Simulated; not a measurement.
# Se6Tm2Lu2, PBE: a self-consistent calculation at fixed positions

Program: an electronic-structure code (development build), plane waves with its own PAW datasets. The cell is a known structure type with other elements put in, at an estimated volume. It was generated, and needn't be a real material.

## Input

Lengths are in Å, energies in eV and positions fractional. Keys for the starting density, mixing and convergence are left out.

```yaml
crystal:
  lattice:
    - [4.017574, 0.0, 0.0]
    - [2.008787, -6.549704, 0.0]
    - [0.0, 0.0, -9.898602]
  atoms:
    - { symbol: Se, position: [0.088, 0.824, 0.75] }
    - { symbol: Se, position: [0.912, 0.176, 0.25] }
    - { symbol: Tm, position: [0.0, 0.0, 0.0] }
    - { symbol: Tm, position: [0.0, 0.0, 0.5] }
    - { symbol: Se, position: [0.35551, 0.28898, 0.9366] }
    - { symbol: Se, position: [0.64449, 0.71102, 0.4366] }
    - { symbol: Se, position: [0.64449, 0.71102, 0.0634] }
    - { symbol: Se, position: [0.35551, 0.28898, 0.5634] }
    - { symbol: Lu, position: [0.74853, 0.50294, 0.75] }
    - { symbol: Lu, position: [0.25147, 0.49706, 0.25] }
kpoints:
  mp_grid: { grid: [5, 3, 2], shift: [0.0, 0.0, 0.0] }
magnetization:
  spin_polarized: false
scf:
  occupations: { method: fermi_dirac }
  lower_state_search: "off"
hamiltonian:
  pseudopotentials: { kind: paw }
  xc: pbe
basis:
  ecutwfc: 420
```

## Result

- Free energy: -88118.0645 eV per cell, -8811.8064 eV per atom (its zero depends on the PAW datasets)
- Energy extrapolated to zero smearing: -88117.6347 eV per cell
- Valence electrons: 192
- k-points at the start of the run: 16
- Spin: not polarised

Electrons near each atom are the smooth valence density's integral over a sphere (radii in Å: Se 1.40, Tm 1.40, Lu 1.40). The spheres may overlap, only waves up to 11 Å⁻¹ are summed, and the values aren't ionic charges.

| Atom | Electrons |
|---|---|
| Se 1 | 15.12 |
| Se 2 | 15.12 |
| Tm 3 | 20.86 |
| Tm 4 | 20.86 |
| Se 5 | 15.00 |
| Se 6 | 15.00 |
| Se 7 | 15.00 |
| Se 8 | 15.00 |
| Lu 9 | 22.59 |
| Lu 10 | 22.59 |

Long-wave Fourier components of the smooth valence density, as its integral over the cell times exp(-iG·r), in electrons:

| h k l | d, Å | Re | Im |
|---|---|---|---|
| 0 1 0 | 6.550 | -4.60 | 0.00 |
| 0 1 1 | 5.462 | -4.85 | 0.00 |
| 0 1 -1 | 5.462 | 4.85 | 0.00 |
| 0 0 2 | 4.949 | 7.54 | 0.00 |
| 0 1 2 | 3.949 | 54.9 | 0.00 |
| 0 1 -2 | 3.949 | 54.9 | 0.00 |
| 1 0 0 | 3.841 | 25.5 | 0.00 |
| 1 1 0 | 3.841 | 25.5 | 0.00 |
| 1 0 1 | 3.581 | -9.79 | 0.00 |
| 1 0 -1 | 3.581 | 9.79 | 0.00 |
| 1 1 1 | 3.581 | 9.79 | 0.00 |
| 1 1 -1 | 3.581 | -9.79 | 0.00 |
| 0 2 0 | 3.275 | 14.3 | 0.00 |
| 0 2 1 | 3.109 | -24.7 | 0.00 |

This state isn't known to be the ground state.
